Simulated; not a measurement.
# Rb2O6N2, r2SCAN: a self-consistent calculation at fixed positions

Program: an electronic-structure code (development build), plane waves with its own PAW datasets. The cell is strained, with displaced atoms. It was generated, and needn't be a real material.

## Input

Lengths are in Å, energies in eV and positions fractional. Keys for the starting density, mixing and convergence are left out.

```yaml
crystal:
  lattice:
    - [5.653356, 0.003327, -0.00097]
    - [0.003041, 5.168418, -0.002472]
    - [-0.000821, -0.002289, 4.786748]
  atoms:
    - { symbol: Rb, position: [0.004363, 0.48757, 0.589375] }
    - { symbol: Rb, position: [0.511093, 0.977438, 0.395163] }
    - { symbol: O, position: [0.005171, 0.99685, 0.276179] }
    - { symbol: O, position: [0.496062, 0.50626, 0.769316] }
    - { symbol: O, position: [0.187475, 0.996622, 0.84906] }
    - { symbol: O, position: [0.811732, 0.977549, 0.88266] }
    - { symbol: O, position: [0.70596, 0.447759, 0.12665] }
    - { symbol: O, position: [0.316533, 0.47138, 0.114843] }
    - { symbol: "N", position: [0.002956, 0.00367, 0.985054] }
    - { symbol: "N", position: [0.501025, 0.530082, 0.996689] }
kpoints:
  mp_grid: { grid: [3, 4, 4], shift: [0.5, 0.5, 0.5] }
magnetization:
  spin_polarized: false
scf:
  occupations: { method: fermi_dirac, width: 0.1001 }
  lower_state_search: "off"
hamiltonian:
  pseudopotentials: { kind: paw }
  xc: r2scan
basis:
  ecutwfc: 500
```

## Result

- Free energy: -10729.0540 eV per cell, -1072.9054 eV per atom (its zero depends on the PAW datasets)
- Energy extrapolated to zero smearing: -10729.0540 eV per cell
- Valence electrons: 64
- k-points at the start of the run: 24
- Spin: not polarised

Electrons near each atom are the smooth valence density's integral over a sphere (radii in Å: Rb 1.40, O 0.95, N 1.02). The spheres may overlap, only waves up to 11 Å⁻¹ are summed, and the values aren't ionic charges.

| Atom | Electrons |
|---|---|
| Rb 1 | 7.49 |
| Rb 2 | 7.49 |
| O 3 | 5.76 |
| O 4 | 6.41 |
| O 5 | 6.04 |
| O 6 | 6.12 |
| O 7 | 5.78 |
| O 8 | 6.08 |
| N 9 | 6.65 |
| N 10 | 7.20 |

Long-wave Fourier components of the smooth valence density, as the integral over the cell of the density times exp(-iG·r), in electrons:

| h k l | d, Å | Re | Im |
|---|---|---|---|
| 1 0 0 | 5.653 | 0.55 | 0.24 |
| 0 1 0 | 5.168 | 0.29 | -0.46 |
| 0 0 1 | 4.787 | 12.0 | 0.34 |
| 1 1 0 | 3.817 | 13.4 | -0.61 |
| 1 -1 0 | 3.812 | 13.1 | 1.13 |
| 1 0 -1 | 3.654 | -3.00 | -1.02 |
| 1 0 1 | 3.652 | -0.35 | 1.99 |
| 0 1 -1 | 3.514 | 0.19 | 0.60 |
| 0 1 1 | 3.510 | -3.19 | -2.34 |
| 1 1 -1 | 2.986 | 15.9 | 0.91 |
| 1 1 1 | 2.983 | 17.2 | 1.57 |
| 1 -1 1 | 2.983 | 16.1 | 1.53 |
| 1 -1 -1 | 2.981 | 16.6 | -2.30 |
| 2 0 0 | 2.827 | 8.79 | -0.08 |

This state isn't known to be the ground state.
